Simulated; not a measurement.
# B4Er2C4, PBE: a self-consistent calculation at fixed positions

Program: an electronic-structure code (development build), plane waves with its own PAW datasets. The cell is strained, with displaced atoms. It was generated, and needn't be a real material.

## Input

Lengths are in Å, energies in eV and positions fractional. Keys for the starting density, mixing and convergence are left out.

```yaml
crystal:
  lattice:
    - [5.229128, -0.015322, -0.030978]
    - [-0.015322, 5.335966, 0.023826]
    - [-0.020369, 0.015666, 3.387073]
  atoms:
    - { symbol: B, position: [0.356346, 0.845399, 0.492528] }
    - { symbol: B, position: [0.141967, 0.36746, 0.499994] }
    - { symbol: B, position: [0.638644, 0.138218, 0.49886] }
    - { symbol: B, position: [0.870462, 0.638792, 0.499389] }
    - { symbol: Er, position: [0.010512, 0.000952, 0.976351] }
    - { symbol: Er, position: [0.504443, 0.507614, 0.995172] }
    - { symbol: C, position: [0.165512, 0.656601, 0.478413] }
    - { symbol: C, position: [0.322715, 0.162768, 0.496694] }
    - { symbol: C, position: [0.823593, 0.328307, 0.500998] }
    - { symbol: C, position: [0.652216, 0.825935, 0.483783] }
kpoints:
  mp_grid: { grid: [4, 4, 5], shift: [0.0, 0.5, 0.0] }
magnetization:
  spin_polarized: true
  magnetic_field: -37.96
scf:
  occupations: { method: fermi_dirac, width: 0.0821 }
hamiltonian:
  pseudopotentials: { kind: paw }
  xc: pbe
basis:
  ecutwfc: 420
```

## Result

- Free energy: -25805.0249 eV per cell, -2580.5025 eV per atom (its zero depends on the PAW datasets)
- Energy extrapolated to zero smearing: -25804.9397 eV per cell
- Valence electrons: 72
- k-points at the start of the run: 40
- Spin: collinear
- Total spin moment of the cell: about -5.3 μB

Electrons near each atom are the smooth valence density's integral over a sphere (radii in Å: B 1.15, Er 1.40, C 1.06). The spheres may overlap, only waves up to 11 Å⁻¹ are summed, and the values aren't ionic charges. The spin moments are the program's own, from other spheres that don't overlap.

| Atom | Electrons | Spin moment, μB |
|---|---|---|
| B 1 | 4.05 | 0.00 |
| B 2 | 3.99 | 0.00 |
| B 3 | 3.92 | 0.00 |
| B 4 | 3.86 | 0.00 |
| Er 5 | 20.18 | -2.57 |
| Er 6 | 20.21 | -2.58 |
| C 7 | 4.58 | -0.01 |
| C 8 | 4.33 | -0.01 |
| C 9 | 4.40 | -0.01 |
| C 10 | 4.35 | -0.01 |

Long-wave Fourier components of the smooth valence density, as its integral over the cell times exp(-iG·r), in electrons:

| h k l | d, Å | Re | Im |
|---|---|---|---|
| 0 1 0 | 5.336 | -0.38 | 0.94 |
| 1 0 0 | 5.229 | -0.16 | -1.04 |
| 1 -1 0 | 3.745 | 26.8 | -0.33 |
| 1 1 0 | 3.724 | 27.2 | -2.60 |
| 0 0 1 | 3.387 | 13.7 | 2.02 |
| 0 1 1 | 2.871 | 0.61 | 2.22 |
| 1 0 -1 | 2.858 | -0.05 | -2.01 |
| 0 1 -1 | 2.848 | -0.37 | -1.12 |
| 1 0 1 | 2.827 | -0.14 | 1.38 |
| 0 2 0 | 2.668 | 21.2 | -1.86 |
| 2 0 0 | 2.614 | 20.9 | -2.96 |
| 1 -1 -1 | 2.531 | 28.9 | -3.20 |
| 1 1 -1 | 2.508 | 28.2 | -4.11 |
| 1 1 1 | 2.503 | 28.8 | 0.65 |

This state isn't known to be the ground state. An open f shell has many self-consistent states, and a run often ends in a higher one.
